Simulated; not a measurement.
# Hg2Nd2Cs2Se6S, PBE: a self-consistent calculation at fixed positions

Program: an electronic-structure code (development build), plane waves with its own PAW datasets. The cell is a crystal's, with a point defect. It was generated, and needn't be a real material.

## Input

Lengths are in Å, energies in eV and positions fractional. Keys for the starting density, mixing and convergence are left out.

```yaml
crystal:
  lattice:
    - [4.512523, 0.050941, 0.060336]
    - [2.163245, -8.023136, 0.016332]
    - [-0.156393, -0.01964, -11.263874]
  atoms:
    - { symbol: Hg, position: [0.460513, 0.085906, 0.750356] }
    - { symbol: Hg, position: [0.55336, 0.904239, 0.2457] }
    - { symbol: Nd, position: [0.995353, 0.005041, 0.000911] }
    - { symbol: Nd, position: [0.010913, 0.000173, 0.497933] }
    - { symbol: Cs, position: [0.742156, 0.509295, 0.748829] }
    - { symbol: Cs, position: [0.259805, 0.482087, 0.249436] }
    - { symbol: Se, position: [0.37254, 0.251291, 0.951124] }
    - { symbol: Se, position: [0.623306, 0.75496, 0.456] }
    - { symbol: Se, position: [0.618074, 0.749772, 0.045338] }
    - { symbol: Se, position: [0.379226, 0.249651, 0.547837] }
    - { symbol: Se, position: [0.048175, 0.879698, 0.749098] }
    - { symbol: Se, position: [0.936386, 0.121395, 0.248617] }
    - { symbol: S, position: [0.833756, 0.378648, 0.443398] }
kpoints:
  mp_grid: { grid: [4, 3, 2], shift: [0.0, 0.0, 0.5] }
magnetization:
  spin_polarized: false
scf:
  occupations: { method: fermi_dirac }
  lower_state_search: "off"
hamiltonian:
  pseudopotentials: { kind: paw }
  xc: pbe
basis:
  ecutwfc: 420
```

## Result

- Free energy: -87356.5655 eV per cell, -6719.7358 eV per atom (its zero depends on the PAW datasets)
- Energy extrapolated to zero smearing: -87355.9328 eV per cell
- Valence electrons: 188
- k-points at the start of the run: 12
- Spin: not polarised

Electrons near each atom are the smooth valence density's integral over a sphere (radii in Å: Hg 1.40, Nd 1.40, Cs 1.40, Se 1.40, S 1.32). The spheres may overlap, only waves up to 11 Å⁻¹ are summed, and the values aren't ionic charges.

| Atom | Electrons |
|---|---|
| Hg 1 | 18.61 |
| Hg 2 | 18.59 |
| Nd 3 | 11.43 |
| Nd 4 | 11.47 |
| Cs 5 | 6.69 |
| Cs 6 | 6.70 |
| Se 7 | 14.99 |
| Se 8 | 14.96 |
| Se 9 | 14.99 |
| Se 10 | 14.93 |
| Se 11 | 15.00 |
| Se 12 | 15.00 |
| S 13 | 5.14 |

Long-wave Fourier components of the smooth valence density, as its integral over the cell times exp(-iG·r), in electrons:

| h k l | d, Å | Re | Im |
|---|---|---|---|
| 0 0 1 | 11.261 | -4.80 | -1.57 |
| 0 1 0 | 8.047 | 59.1 | -3.63 |
| 0 1 1 | 6.556 | 17.0 | 4.64 |
| 0 1 -1 | 6.538 | -10.3 | 1.42 |
| 0 0 2 | 5.630 | -2.71 | 1.87 |
| 0 1 2 | 4.620 | -15.7 | -4.85 |
| 0 1 -2 | 4.607 | -21.3 | 0.28 |
| 1 0 0 | 4.369 | -23.2 | 5.34 |
| 1 1 0 | 4.318 | -23.7 | -3.28 |
| 1 0 -1 | 4.111 | -21.7 | -1.83 |
| 1 1 -1 | 4.066 | 20.0 | 4.32 |
| 1 0 1 | 4.036 | 17.3 | -3.89 |
| 0 2 0 | 4.024 | -10.1 | 5.47 |
| 1 1 1 | 3.998 | -21.8 | 2.12 |

This state isn't known to be the ground state.
